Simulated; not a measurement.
# H2Si2Cu2Ca2, PBE with spin-orbit coupling: a self-consistent calculation at fixed positions

Program: an electronic-structure code (development build), plane waves with its own PAW datasets. The cell is a known structure type with other elements put in, at an estimated volume. It was generated, and needn't be a real material.

## Input

Lengths are in Å, energies in eV and positions fractional. Keys for the starting density, mixing and convergence are left out.

```yaml
crystal:
  lattice:
    - [3.944927, 0.0, 0.0]
    - [-3.944928, 6.83282, 0.0]
    - [0.0, 0.0, 4.592628]
  atoms:
    - { symbol: H, position: [0.6667, 0.16665, 0.925] }
    - { symbol: H, position: [0.6667, 0.66665, 0.925] }
    - { symbol: Si, position: [0.3333, 0.33335, 0.4337] }
    - { symbol: Si, position: [0.3333, 0.83335, 0.4337] }
    - { symbol: Cu, position: [0.6667, 0.16665, 0.5568], spin: 1, spin_axis: [0.0, 0.0, 1.0] }
    - { symbol: Cu, position: [0.6667, 0.66665, 0.5568], spin: 1, spin_axis: [0.0, 0.0, 1.0] }
    - { symbol: Ca, position: [0.0, 0.0, 0.0] }
    - { symbol: Ca, position: [0.0, 0.5, 0.0] }
kpoints:
  mp_grid: { grid: [5, 3, 4], shift: [0.0, 0.0, 0.0] }
magnetization:
  noncollinear: true
  spin_orbit: true
scf:
  occupations: { method: fermi_dirac, width: 0.029 }
hamiltonian:
  pseudopotentials: { kind: paw_fr }
  xc: pbe
basis:
  ecutwfc: 420
```

## Result

- Free energy: -18189.8306 eV per cell, -2273.7288 eV per atom (its zero depends on the PAW datasets)
- Energy extrapolated to zero smearing: -18189.8247 eV per cell
- Valence electrons: 68
- k-points at the start of the run: 60
- Spin: spinor wavefunctions, with every site's spin moment under 0.01 μB

Electrons near each atom are the smooth valence density's integral over a sphere (radii in Å: H 0.66, Si 1.40, Cu 1.40, Ca 1.40). The spheres may overlap, only waves up to 11 Å⁻¹ are summed, and the values aren't ionic charges.

| Atom | Electrons |
|---|---|
| H 1 | 0.66 |
| H 2 | 0.66 |
| Si 3 | 3.30 |
| Si 4 | 3.30 |
| Cu 5 | 18.79 |
| Cu 6 | 18.79 |
| Ca 7 | 8.49 |
| Ca 8 | 8.49 |

Long-wave Fourier components of the smooth valence density, as its integral over the cell times exp(-iG·r), in electrons:

| h k l | d, Å | Re | Im |
|---|---|---|---|
| 0 0 1 | 4.593 | -19.3 | 10.6 |
| 0 2 0 | 3.416 | -5.15 | -25.3 |
| 1 -2 0 | 3.416 | -5.17 | -25.3 |
| 1 0 0 | 3.416 | -5.15 | 25.3 |
| 0 2 1 | 2.741 | 32.9 | 15.5 |
| 0 2 -1 | 2.741 | 14.0 | 25.1 |
| 1 -2 1 | 2.741 | 32.9 | 15.5 |
| 1 -2 -1 | 2.741 | 14.0 | 25.1 |
| 1 0 1 | 2.741 | 14.0 | -25.1 |
| 1 0 -1 | 2.741 | 32.9 | -15.5 |
| 0 0 2 | 2.296 | 28.5 | -15.0 |
| 1 -4 0 | 1.972 | 30.2 | -0.01 |
| 1 2 0 | 1.972 | 30.2 | 0.00 |
| 2 -2 0 | 1.972 | 30.2 | -0.01 |

This state isn't known to be the ground state.
